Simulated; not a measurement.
# NaCl, a composed functional: a self-consistent calculation at fixed positions

Program: an electronic-structure code (development build), plane waves with its own PAW datasets. The cell matches entry 9006379 of the Crystallography Open Database, at 1.040 times its volume per atom.

## Input

Lengths are in Å, energies in eV and positions fractional. Keys for the starting density, mixing and convergence are left out.

```yaml
crystal:
  lattice:
    - [0.0, 2.88784604, 2.88784604]
    - [2.88784604, 0.0, 2.88784604]
    - [2.88784604, 2.88784604, 0.0]
  atoms:
    - { symbol: Na, position: [0.0, 0.0, 0.0] }
    - { symbol: Cl, position: [0.5, 0.5, 0.5] }
kpoints:
  mp_grid: { grid: [5, 5, 5], shift: [0.0, 0.0, 0.0] }
magnetization:
  spin_polarized: false
scf:
  occupations: { method: fermi_dirac }
  lower_state_search: "off"
hamiltonian:
  pseudopotentials: { kind: paw }
  xc: { exchange: rpbe, correlation: vwn5 }
basis:
  ecutwfc: 420
```

## Result

- Free energy: -2606.3528 eV per cell, -1303.1764 eV per atom (its zero depends on the PAW datasets)
- Energy extrapolated to zero smearing: -2606.3528 eV per cell
- Valence electrons: 16
- k-points at the start of the run: 10
- Spin: not polarised

Electrons near each atom are the smooth valence density's integral over a sphere (radii in Å: Na 1.40, Cl 1.28). The spheres may overlap, only waves up to 11 Å⁻¹ are summed, and the values aren't ionic charges.

| Atom | Electrons |
|---|---|
| Na 1 | 8.20 |
| Cl 2 | 6.29 |

Long-wave Fourier components of the smooth valence density, as its integral over the cell times exp(-iG·r), in electrons:

| h k l | d, Å | Re | Im |
|---|---|---|---|
| 0 0 1 | 3.335 | 2.79 | 0.00 |
| 0 1 0 | 3.335 | 2.79 | 0.00 |
| 1 0 0 | 3.335 | 2.79 | 0.00 |
| 1 1 1 | 3.335 | 2.79 | 0.00 |
| 0 1 1 | 2.888 | 9.95 | 0.00 |
| 1 0 1 | 2.888 | 9.95 | 0.00 |
| 1 1 0 | 2.888 | 9.95 | 0.00 |
| 0 1 -1 | 2.042 | 6.91 | 0.00 |
| 1 0 -1 | 2.042 | 6.91 | 0.00 |
| 1 1 2 | 2.042 | 6.91 | 0.00 |
| 1 -1 0 | 2.042 | 6.91 | 0.00 |
| 1 2 1 | 2.042 | 6.91 | 0.00 |
| 2 1 1 | 2.042 | 6.91 | 0.00 |
| 0 1 2 | 1.741 | 4.02 | 0.00 |

This state isn't known to be the ground state.
